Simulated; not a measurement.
# Pb2CoTeO6, LDA: a self-consistent calculation at fixed positions

Program: an electronic-structure code (development build), plane waves with its own PAW datasets. The cell is strained, with displaced atoms. It was generated, and needn't be a real material.

## Input

Lengths are in Å, energies in eV and positions fractional. Keys for the starting density, mixing and convergence are left out.

```yaml
crystal:
  lattice:
    - [-2.991799, 2.872351, 4.09318]
    - [2.952592, -2.826125, 4.032752]
    - [2.907634, 2.741959, -4.060484]
  atoms:
    - { symbol: Pb, position: [0.241305, 0.746258, 0.494378] }
    - { symbol: Pb, position: [0.765033, 0.285941, 0.517685] }
    - { symbol: Co, position: [0.008828, 0.99929, 0.990479] }
    - { symbol: Te, position: [0.523227, 0.510697, 0.995913] }
    - { symbol: O, position: [0.240669, 0.266215, 0.535723] }
    - { symbol: O, position: [0.283729, 0.750869, 0.01394] }
    - { symbol: O, position: [0.735623, 0.752501, 0.4568] }
    - { symbol: O, position: [0.744682, 0.24057, 0.977322] }
    - { symbol: O, position: [0.264997, 0.24374, 0.01856] }
    - { symbol: O, position: [0.729571, 0.738973, 0.981522] }
kpoints:
  mp_grid: { grid: [4, 4, 5], shift: [0.5, 0.5, 0.5] }
magnetization:
  spin_polarized: false
scf:
  occupations: { method: fermi_dirac }
  lower_state_search: "off"
hamiltonian:
  pseudopotentials: { kind: paw }
  xc: lda
basis:
  ecutwfc: 420
```

## Result

- Free energy: -38419.0576 eV per cell, -3841.9058 eV per atom (its zero depends on the PAW datasets)
- Energy extrapolated to zero smearing: -38418.9553 eV per cell
- Valence electrons: 97
- k-points at the start of the run: 40
- Spin: not polarised

Electrons near each atom are the smooth valence density's integral over a sphere (radii in Å: Pb 1.40, Co 1.39, Te 1.40, O 0.95). The spheres may overlap, only waves up to 11 Å⁻¹ are summed, and the values aren't ionic charges.

| Atom | Electrons |
|---|---|
| Pb 1 | 11.73 |
| Pb 2 | 11.74 |
| Co 3 | 16.56 |
| Te 4 | 15.38 |
| O 5 | 5.69 |
| O 6 | 5.62 |
| O 7 | 5.70 |
| O 8 | 5.59 |
| O 9 | 5.55 |
| O 10 | 5.74 |

Long-wave Fourier components of the smooth valence density, as its integral over the cell times exp(-iG·r), in electrons:

| h k l | d, Å | Re | Im |
|---|---|---|---|
| 1 0 -1 | 4.773 | 0.03 | 0.21 |
| 0 1 0 | 4.731 | -0.31 | 1.13 |
| 1 0 0 | 4.642 | 1.49 | 0.94 |
| 0 1 -1 | 4.594 | 1.65 | 0.47 |
| 1 -1 0 | 4.113 | 16.7 | -1.10 |
| 1 1 -1 | 4.063 | 16.2 | -4.41 |
| 0 0 1 | 3.995 | 16.9 | 1.87 |
| 1 -1 -1 | 2.929 | 27.0 | -0.70 |
| 2 0 -1 | 2.912 | 26.2 | -2.37 |
| 0 2 -1 | 2.869 | 25.8 | -6.69 |
| 1 1 0 | 2.851 | 25.7 | -5.43 |
| 1 1 -2 | 2.846 | 26.6 | -6.38 |
| 1 -1 1 | 2.806 | 26.2 | -0.74 |
| 2 -1 -1 | 2.511 | 1.04 | -0.57 |

This state isn't known to be the ground state.
